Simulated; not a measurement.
# UB2Os3, PBE: a self-consistent calculation at fixed positions

Program: an electronic-structure code (development build), plane waves with its own PAW datasets. The cell matches entry 1510805 of the Crystallography Open Database, at 1.003 times its volume per atom.

## Input

Lengths are in Å, energies in eV and positions fractional. Keys for the starting density, mixing and convergence are left out.

```yaml
crystal:
  lattice:
    - [5.52904507, 0.0, 0.0]
    - [-2.76452254, 4.78829519, 0.0]
    - [0.0, 0.0, 2.97925731]
  atoms:
    - { symbol: U, position: [0.0, 0.0, 0.0] }
    - { symbol: B, position: [0.3333, 0.6667, 0.0] }
    - { symbol: B, position: [0.6666, 0.3333, 0.0] }
    - { symbol: Os, position: [0.5, 0.0, 0.5] }
    - { symbol: Os, position: [0.5, 0.5, 0.5] }
    - { symbol: Os, position: [0.0, 0.5, 0.5] }
kpoints:
  mp_grid: { grid: [4, 4, 6], shift: [0.0, 0.0, 0.5] }
magnetization:
  spin_polarized: true
scf:
  occupations: { method: fermi_dirac, width: 0.1473 }
hamiltonian:
  pseudopotentials: { kind: paw }
  xc: pbe
basis:
  ecutwfc: 420
```

## Result

- Free energy: -48558.1038 eV per cell, -8093.0173 eV per atom (its zero depends on the PAW datasets)
- Energy extrapolated to zero smearing: -48557.9353 eV per cell
- Valence electrons: 68
- k-points at the start of the run: 21
- Spin: collinear
- Total spin moment of the cell: about 1.2 μB

Electrons near each atom are the smooth valence density's integral over a sphere (radii in Å: U 1.40, B 1.15, Os 1.40). The spheres may overlap, only waves up to 11 Å⁻¹ are summed, and the values aren't ionic charges. The spin moments are the program's own, from other spheres that don't overlap.

| Atom | Electrons | Spin moment, μB |
|---|---|---|
| U 1 | 11.03 | 1.18 |
| B 2 | 3.42 | 0.00 |
| B 3 | 3.42 | 0.00 |
| Os 4 | 15.29 | -0.05 |
| Os 5 | 15.29 | -0.05 |
| Os 6 | 15.29 | -0.05 |

Long-wave Fourier components of the smooth valence density, as the integral over the cell of the density times exp(-iG·r), in electrons:

| h k l | d, Å | Re | Im |
|---|---|---|---|
| 0 1 0 | 4.788 | -5.38 | 0.00 |
| 1 -1 0 | 4.788 | -5.38 | 0.00 |
| 1 0 0 | 4.788 | -5.38 | 0.00 |
| 0 0 1 | 2.979 | -19.0 | 0.00 |
| 1 1 0 | 2.764 | -1.34 | 0.00 |
| 1 -2 0 | 2.764 | -1.34 | 0.00 |
| 2 -1 0 | 2.764 | -1.34 | 0.00 |
| 0 1 1 | 2.530 | 10.2 | 0.00 |
| 0 1 -1 | 2.530 | 10.2 | 0.00 |
| 1 0 1 | 2.530 | 10.2 | 0.00 |
| 1 0 -1 | 2.530 | 10.2 | 0.00 |
| 1 -1 1 | 2.530 | 10.2 | 0.00 |
| 1 -1 -1 | 2.530 | 10.2 | 0.00 |
| 0 2 0 | 2.394 | 23.0 | 0.00 |

This state isn't known to be the ground state. An open f shell has many self-consistent states, and a run often ends in a higher one.
